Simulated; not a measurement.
# SbTh, r2SCAN: a self-consistent calculation at fixed positions

Program: an electronic-structure code (development build), plane waves with its own PAW datasets. The cell is a known structure type with other elements put in, at an estimated volume. It was generated, and needn't be a real material.

## Input

Lengths are in Å, energies in eV and positions fractional. Keys for the starting density, mixing and convergence are left out.

```yaml
crystal:
  lattice:
    - [0.0, 3.211535, 3.211535]
    - [3.211535, 0.0, 3.211535]
    - [3.211535, 3.211535, 0.0]
  atoms:
    - { symbol: Sb, position: [0.0, 0.0, 0.0] }
    - { symbol: Th, position: [0.5, 0.5, 0.5] }
kpoints:
  mp_grid: { grid: [5, 5, 5], shift: [0.0, 0.0, 0.0] }
magnetization:
  spin_polarized: false
scf:
  occupations: { method: fermi_dirac, width: 0.0876 }
  lower_state_search: "off"
hamiltonian:
  pseudopotentials: { kind: paw }
  xc: r2scan
basis:
  ecutwfc: 500
```

## Result

- Free energy: -19745.9053 eV per cell, -9872.9527 eV per atom (its zero depends on the PAW datasets)
- Energy extrapolated to zero smearing: -19745.8870 eV per cell
- Valence electrons: 27
- k-points at the start of the run: 10
- Spin: not polarised

Electrons near each atom are the smooth valence density's integral over a sphere (radii in Å: Sb 1.40, Th 1.40). The spheres may overlap, only waves up to 11 Å⁻¹ are summed, and the values aren't ionic charges.

| Atom | Electrons |
|---|---|
| Sb 1 | 13.35 |
| Th 2 | 8.45 |

Long-wave Fourier components of the smooth valence density, as its integral over the cell times exp(-iG·r), in electrons:

| h k l | d, Å | Re | Im |
|---|---|---|---|
| 0 0 1 | 3.708 | 5.08 | 0.00 |
| 0 1 0 | 3.708 | 5.08 | 0.00 |
| 1 0 0 | 3.708 | 5.08 | 0.00 |
| 1 1 1 | 3.708 | 5.08 | 0.00 |
| 0 1 1 | 3.212 | 13.7 | 0.00 |
| 1 0 1 | 3.212 | 13.7 | 0.00 |
| 1 1 0 | 3.212 | 13.7 | 0.00 |
| 0 1 -1 | 2.271 | 8.56 | 0.00 |
| 1 0 -1 | 2.271 | 8.56 | 0.00 |
| 1 1 2 | 2.271 | 8.56 | 0.00 |
| 1 2 1 | 2.271 | 8.56 | 0.00 |
| 1 -1 0 | 2.271 | 8.56 | 0.00 |
| 2 1 1 | 2.271 | 8.56 | 0.00 |
| 1 1 -1 | 1.937 | 4.63 | 0.00 |

This state isn't known to be the ground state.
